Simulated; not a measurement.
# Cd2SrSb2, ωPBEh: a self-consistent calculation at fixed positions

Program: an electronic-structure code (development build), plane waves with its own PAW datasets. The cell is a crystal's, with a point defect. It was generated, and needn't be a real material.

## Input

Lengths are in Å, energies in eV and positions fractional. Keys for the starting density, mixing and convergence are left out.

```yaml
crystal:
  lattice:
    - [2.291538, 3.961127, -0.000754]
    - [-2.279273, 3.954046, -0.007481]
    - [0.011175, -0.007897, 7.616155]
  atoms:
    - { symbol: Cd, position: [0.897343, 0.061249, 0.017891] }
    - { symbol: Sr, position: [0.364443, 0.311752, 0.643141] }
    - { symbol: Cd, position: [0.605752, 0.684823, 0.40475] }
    - { symbol: Sb, position: [0.262903, 0.412052, 0.22348] }
    - { symbol: Sb, position: [0.65772, 0.692405, 0.764789] }
kpoints:
  mp_grid: { grid: [3, 3, 1], shift: [0, 0, 0] }
magnetization:
  spin_polarized: false
scf:
  occupations: { method: fermi_dirac }
hamiltonian:
  pseudopotentials: { kind: paw }
  xc: wpbeh
basis:
  ecutwfc: 420
```

## Result

The hybrid ran on the mesh above. Its free energy and density were then corrected to a 5×5×3 mesh, by adding the change that a PBE run showed between the two meshes.

- Free energy: -33027.3371 eV per cell, -6605.4674 eV per atom (its zero depends on the PAW datasets)
- Valence electrons: 80
- k-points at the start of the run: 5
- Spin: not polarised

Electrons near each atom are the smooth valence density's integral over a sphere (radii in Å: Cd 1.40, Sr 1.40, Sb 1.40). The spheres may overlap, only waves up to 11 Å⁻¹ are summed, and the values aren't ionic charges.

| Atom | Electrons |
|---|---|
| Cd 1 | 18.57 |
| Sr 2 | 8.34 |
| Cd 3 | 18.81 |
| Sb 4 | 13.16 |
| Sb 5 | 13.42 |

Long-wave Fourier components of the smooth valence density, as its integral over the cell times exp(-iG·r), in electrons:

| h k l | d, Å | Re | Im |
|---|---|---|---|
| 0 0 1 | 7.616 | 1.31 | -5.68 |
| 1 0 0 | 3.963 | -10.7 | 12.7 |
| 1 1 0 | 3.958 | -2.90 | -4.77 |
| 0 1 0 | 3.953 | -7.14 | 7.36 |
| 0 0 2 | 3.808 | -1.35 | 3.64 |
| 1 0 1 | 3.518 | 14.0 | 0.71 |
| 1 1 -1 | 3.515 | 12.0 | 16.1 |
| 1 0 -1 | 3.514 | 31.9 | 5.31 |
| 0 1 -1 | 3.514 | 21.7 | -18.7 |
| 1 1 1 | 3.509 | 23.0 | 10.4 |
| 0 1 1 | 3.503 | 14.4 | -8.52 |
| 1 0 2 | 2.748 | -0.69 | 2.47 |
| 0 1 -2 | 2.747 | 37.6 | 0.98 |
| 1 1 -2 | 2.747 | 0.09 | 1.03 |

This state isn't known to be the ground state.
